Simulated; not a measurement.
# MnMgF3, B3LYP5: a self-consistent calculation at fixed positions

Program: an electronic-structure code (development build), plane waves with its own PAW datasets. The cell is a known structure type with other elements put in, at an estimated volume. It was generated, and needn't be a real material.

## Input

Lengths are in Å, energies in eV and positions fractional. Keys for the starting density, mixing and convergence are left out.

```yaml
crystal:
  lattice:
    - [3.78444853, 0.0, 0.0]
    - [0.0, 3.78444853, 0.0]
    - [0.0, 0.0, 3.78444853]
  atoms:
    - { symbol: Mn, position: [0.0, 0.0, 0.0], spin: 4.5 }
    - { symbol: Mg, position: [0.5, 0.5, 0.5], spin: 0.0 }
    - { symbol: F, position: [0.5, 0.0, 0.0], spin: 0.0 }
    - { symbol: F, position: [0.0, 0.5, 0.0], spin: 0.0 }
    - { symbol: F, position: [0.0, 0.0, 0.5], spin: 0.0 }
kpoints:
  mp_grid: { grid: [3, 3, 3], shift: [0, 0, 0] }
magnetization:
  spin_polarized: true
scf:
  occupations: { method: fermi_dirac, width: 0.0551 }
  lower_state_search: full
hamiltonian:
  pseudopotentials: { kind: paw }
  xc: b3lyp5
basis:
  ecutwfc: 420
```

## Result

- Free energy: -8258.4737 eV per cell, -1651.6947 eV per atom (its zero depends on the PAW datasets)
- Energy extrapolated to zero smearing: -8258.4734 eV per cell
- Valence electrons: 46
- Spin: collinear
- Total spin moment of the cell: about 5.5 μB

Electrons near each atom are the smooth valence density's integral over a sphere (radii in Å: Mn 1.40, Mg 1.40, F 0.96). The spheres may overlap, only waves up to 11 Å⁻¹ are summed, and the values aren't ionic charges. The spin moments are the program's own, from other spheres that don't overlap.

| Atom | Electrons | Spin moment, μB |
|---|---|---|
| Mn 1 | 15.77 | 3.98 |
| Mg 2 | 8.70 | 0.18 |
| F 3 | 6.86 | 0.14 |
| F 4 | 6.86 | 0.14 |
| F 5 | 6.86 | 0.14 |

Long-wave Fourier components of the smooth valence density, as its integral over the cell times exp(-iG·r), in electrons:

| h k l | d, Å | Re | Im |
|---|---|---|---|
| 0 0 1 | 3.784 | 9.97 | 0.00 |
| 0 1 0 | 3.784 | 9.97 | 0.00 |
| 1 0 0 | 3.784 | 9.97 | 0.00 |
| 0 1 1 | 2.676 | 11.3 | 0.00 |
| 0 1 -1 | 2.676 | 11.3 | 0.00 |
| 1 0 1 | 2.676 | 11.3 | 0.00 |
| 1 0 -1 | 2.676 | 11.3 | 0.00 |
| 1 1 0 | 2.676 | 11.3 | 0.00 |
| 1 -1 0 | 2.676 | 11.3 | 0.00 |
| 1 1 1 | 2.185 | -11.0 | 0.00 |
| 1 1 -1 | 2.185 | -11.0 | 0.00 |
| 1 -1 1 | 2.185 | -11.0 | 0.00 |
| 1 -1 -1 | 2.185 | -11.0 | 0.00 |
| 0 0 2 | 1.892 | 24.2 | 0.00 |

This state isn't known to be the ground state.
